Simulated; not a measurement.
# Cs2Au2Cl6, a composed functional: a self-consistent calculation at fixed positions

Program: an electronic-structure code (development build), plane waves with its own PAW datasets. The cell is a crystal's, with a point defect. It was generated, and needn't be a real material.

## Input

Lengths are in Å, energies in eV and positions fractional. Keys for the starting density, mixing and convergence are left out.

```yaml
crystal:
  lattice:
    - [0.069157, 5.192949, 5.110117]
    - [5.26076, 0.050435, 5.128839]
    - [5.288594, 5.239505, 0.022601]
  atoms:
    - { symbol: Cs, position: [0.229229, 0.283004, 0.236709] }
    - { symbol: Cs, position: [0.707781, 0.743987, 0.766909] }
    - { symbol: Au, position: [0.003805, 0.969217, 0.00749] }
    - { symbol: Cl, position: [0.494016, 0.513299, 0.469257] }
    - { symbol: Cl, position: [0.745138, 0.271529, 0.222725] }
    - { symbol: Cl, position: [0.308001, 0.727883, 0.737595] }
    - { symbol: Au, position: [0.251947, 0.75713, 0.220033] }
    - { symbol: Cl, position: [0.766073, 0.222828, 0.763877] }
    - { symbol: Cl, position: [0.246826, 0.216308, 0.785754] }
    - { symbol: Cl, position: [0.756415, 0.755272, 0.241389] }
kpoints:
  mp_grid: { grid: [3, 3, 3], shift: [0.0, 0.5, 0.0] }
magnetization:
  spin_polarized: false
scf:
  occupations: { method: fermi_dirac, width: 0.0145 }
  lower_state_search: "off"
hamiltonian:
  pseudopotentials: { kind: paw }
  xc: { exchange: r2scan, correlation: pbe }
basis:
  ecutwfc: 500
```

## Result

- Free energy: -44204.5596 eV per cell, -4420.4560 eV per atom (its zero depends on the PAW datasets)
- Energy extrapolated to zero smearing: -44204.5596 eV per cell
- Valence electrons: 98
- k-points at the start of the run: 14
- Spin: not polarised

Electrons near each atom are the smooth valence density's integral over a sphere (radii in Å: Cs 1.40, Au 1.40, Cl 1.28). The spheres may overlap, only waves up to 11 Å⁻¹ are summed, and the values aren't ionic charges.

| Atom | Electrons |
|---|---|
| Cs 1 | 6.69 |
| Cs 2 | 6.71 |
| Au 3 | 17.86 |
| Cl 4 | 6.10 |
| Cl 5 | 6.13 |
| Cl 6 | 6.16 |
| Au 7 | 17.88 |
| Cl 8 | 6.26 |
| Cl 9 | 6.19 |
| Cl 10 | 6.25 |

Long-wave Fourier components of the smooth valence density, as the integral over the cell of the density times exp(-iG·r), in electrons:

| h k l | d, Å | Re | Im |
|---|---|---|---|
| 1 1 1 | 6.034 | 15.7 | -9.30 |
| 0 0 1 | 5.999 | 17.9 | -12.3 |
| 0 1 0 | 5.958 | 10.4 | 14.6 |
| 1 0 0 | 5.929 | 8.31 | -11.1 |
| 0 1 1 | 5.239 | 30.9 | 5.49 |
| 1 0 1 | 5.190 | 9.98 | -5.44 |
| 1 1 0 | 5.108 | 30.8 | -2.08 |
| 1 1 2 | 3.722 | 8.49 | -2.25 |
| 1 2 1 | 3.672 | 25.6 | 6.11 |
| 1 -1 0 | 3.654 | 7.82 | 1.16 |
| 1 0 -1 | 3.643 | 26.3 | 0.45 |
| 2 1 1 | 3.642 | 6.71 | 1.78 |
| 0 1 -1 | 3.639 | 7.71 | 0.98 |
| 1 2 2 | 3.173 | 10.3 | -5.86 |

This state isn't known to be the ground state.
